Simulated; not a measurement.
# Y4Ag4O8N, a composed functional: a self-consistent calculation at fixed positions

Program: an electronic-structure code (development build), plane waves with its own PAW datasets. The cell is a crystal's, with a point defect. It was generated, and needn't be a real material.

## Input

Lengths are in Å, energies in eV and positions fractional. Keys for the starting density, mixing and convergence are left out.

```yaml
crystal:
  lattice:
    - [5.196992, 3.001102, -0.001629]
    - [-1.734063, 3.004102, 0.003872]
    - [3.455799, 0.008696, 12.281548]
  atoms:
    - { symbol: "Y", position: [0.997794, 0.002556, 0.001531] }
    - { symbol: "Y", position: [0.522294, 0.502217, 0.994904] }
    - { symbol: "Y", position: [0.249452, 0.750913, 0.49157] }
    - { symbol: "Y", position: [0.765333, 0.250383, 0.493601] }
    - { symbol: Ag, position: [0.035782, 0.599343, 0.255056] }
    - { symbol: Ag, position: [0.526542, 0.131967, 0.258345] }
    - { symbol: Ag, position: [0.455245, 0.887458, 0.754214] }
    - { symbol: Ag, position: [0.976657, 0.386338, 0.746666] }
    - { symbol: O, position: [0.123534, 0.546538, 0.083587] }
    - { symbol: O, position: [0.626939, 0.047012, 0.079599] }
    - { symbol: O, position: [0.056305, 0.274505, 0.576072] }
    - { symbol: O, position: [0.533883, 0.803203, 0.583965] }
    - { symbol: O, position: [0.464105, 0.218006, 0.415252] }
    - { symbol: O, position: [0.966419, 0.700783, 0.416989] }
    - { symbol: O, position: [0.369328, 0.936636, 0.917853] }
    - { symbol: O, position: [0.883544, 0.445991, 0.925816] }
    - { symbol: "N", position: [0.701974, 0.647106, 0.320754] }
kpoints:
  mp_grid: { grid: [3, 5, 2], shift: [0.5, 0.5, 0.0] }
magnetization:
  spin_polarized: false
scf:
  occupations: { method: fermi_dirac }
  lower_state_search: "off"
hamiltonian:
  pseudopotentials: { kind: paw }
  xc: { exchange: r2scan, correlation: pbesol }
basis:
  ecutwfc: 500
```

## Result

- Free energy: -50874.0280 eV per cell, -2992.5899 eV per atom (its zero depends on the PAW datasets)
- Energy extrapolated to zero smearing: -50873.9584 eV per cell
- Valence electrons: 173
- k-points at the start of the run: 16
- Spin: not polarised

Electrons near each atom are the smooth valence density's integral over a sphere (radii in Å: Y 1.40, Ag 1.40, O 0.95, N 1.02). The spheres may overlap, only waves up to 11 Å⁻¹ are summed, and the values aren't ionic charges.

| Atom | Electrons |
|---|---|
| Y 1 | 9.20 |
| Y 2 | 9.12 |
| Y 3 | 9.19 |
| Y 4 | 9.06 |
| Ag 5 | 18.32 |
| Ag 6 | 18.24 |
| Ag 7 | 18.13 |
| Ag 8 | 17.98 |
| O 9 | 5.75 |
| O 10 | 5.79 |
| O 11 | 5.80 |
| O 12 | 5.73 |
| O 13 | 5.82 |
| O 14 | 5.86 |
| O 15 | 5.79 |
| O 16 | 5.82 |
| N 17 | 4.62 |

Long-wave Fourier components of the smooth valence density, as its integral over the cell times exp(-iG·r), in electrons:

| h k l | d, Å | Re | Im |
|---|---|---|---|
| 0 0 1 | 12.284 | -3.37 | -5.58 |
| 0 0 2 | 6.142 | -11.5 | 8.55 |
| 1 0 0 | 5.831 | 0.02 | 1.31 |
| 1 0 1 | 5.829 | 5.52 | 1.00 |
| 1 0 -1 | 4.842 | -5.43 | -1.10 |
| 1 0 2 | 4.839 | -0.58 | -2.08 |
| 0 0 3 | 4.095 | 8.39 | -0.91 |
| 1 0 -2 | 3.803 | 4.49 | 4.18 |
| 1 0 3 | 3.801 | -2.38 | 4.44 |
| 0 1 0 | 3.436 | -3.79 | 0.72 |
| 0 1 -1 | 3.433 | 0.51 | -4.73 |
| 0 1 1 | 3.196 | 1.19 | 4.41 |
| 0 1 -2 | 3.191 | 5.71 | 1.59 |
| 0 0 4 | 3.071 | 55.6 | -5.45 |

This state isn't known to be the ground state.
